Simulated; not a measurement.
# CaAuBiY2Sb2Ni2, a composed functional: a self-consistent calculation at fixed positions

Program: an electronic-structure code (development build), plane waves with its own PAW datasets. The cell is a stack of two films. It was generated, and needn't be a real material.

## Input

Lengths are in Å, energies in eV and positions fractional. Keys for the starting density, mixing and convergence are left out.

```yaml
crystal:
  lattice:
    - [4.856917, -0.009934, -0.038053]
    - [-2.419856, -4.111216, -0.027453]
    - [-0.09295, 0.131096, 11.694585]
  atoms:
    - { symbol: Ca, position: [0.932315, 0.120894, 0.09764] }
    - { symbol: Au, position: [0.194431, 0.652706, 0.183706] }
    - { symbol: Bi, position: [0.581167, 0.478278, 0.294745] }
    - { symbol: "Y", position: [0.956039, 0.740013, 0.632174] }
    - { symbol: "Y", position: [0.325522, 0.491615, 0.921679] }
    - { symbol: Sb, position: [0.282575, 0.415535, 0.467315] }
    - { symbol: Sb, position: [0.620481, 0.135223, 0.759459] }
    - { symbol: Ni, position: [0.623053, 0.130534, 0.52872] }
    - { symbol: Ni, position: [0.958318, 0.764655, 0.840141] }
kpoints:
  mp_grid: { grid: [4, 5, 2], shift: [0.5, 0.0, 0.5] }
magnetization:
  spin_polarized: false
scf:
  occupations: { method: fermi_dirac }
  lower_state_search: "off"
hamiltonian:
  pseudopotentials: { kind: paw }
  xc: { exchange: { b88: 0.45, rpbe: 0.55 }, correlation: pbe }
basis:
  ecutwfc: 420
```

## Result

- Free energy: -59829.0585 eV per cell, -6647.6732 eV per atom (its zero depends on the PAW datasets)
- Energy extrapolated to zero smearing: -59828.9751 eV per cell
- Valence electrons: 132
- k-points at the start of the run: 20
- Spin: not polarised

Electrons near each atom are the smooth valence density's integral over a sphere (radii in Å: Ca 1.40, Au 1.40, Bi 1.40, Y 1.40, Sb 1.40, Ni 1.38). The spheres may overlap, only waves up to 11 Å⁻¹ are summed, and the values aren't ionic charges.

| Atom | Electrons |
|---|---|
| Ca 1 | 8.71 |
| Au 2 | 17.96 |
| Bi 3 | 13.05 |
| Y 4 | 9.00 |
| Y 5 | 8.86 |
| Sb 6 | 13.27 |
| Sb 7 | 13.18 |
| Ni 8 | 17.43 |
| Ni 9 | 17.59 |

Long-wave Fourier components of the smooth valence density, as its integral over the cell times exp(-iG·r), in electrons:

| h k l | d, Å | Re | Im |
|---|---|---|---|
| 0 0 1 | 11.691 | -7.76 | 6.03 |
| 0 0 2 | 5.846 | -7.35 | 0.96 |
| 1 0 0 | 4.190 | -0.46 | 1.41 |
| 1 -1 0 | 4.176 | -11.8 | -4.97 |
| 0 1 0 | 4.115 | -11.3 | 2.67 |
| 1 0 -1 | 3.976 | 42.0 | -15.6 |
| 1 -1 -1 | 3.935 | -11.8 | 7.51 |
| 1 -1 1 | 3.930 | 24.5 | -1.29 |
| 1 0 1 | 3.913 | 3.47 | -1.80 |
| 0 1 -1 | 3.909 | -0.09 | -2.29 |
| 0 0 3 | 3.897 | -40.4 | 8.45 |
| 0 1 1 | 3.855 | -4.26 | 42.7 |
| 1 0 -2 | 3.446 | -6.98 | 0.71 |
| 0 1 -2 | 3.401 | 8.47 | -8.61 |

This state isn't known to be the ground state.
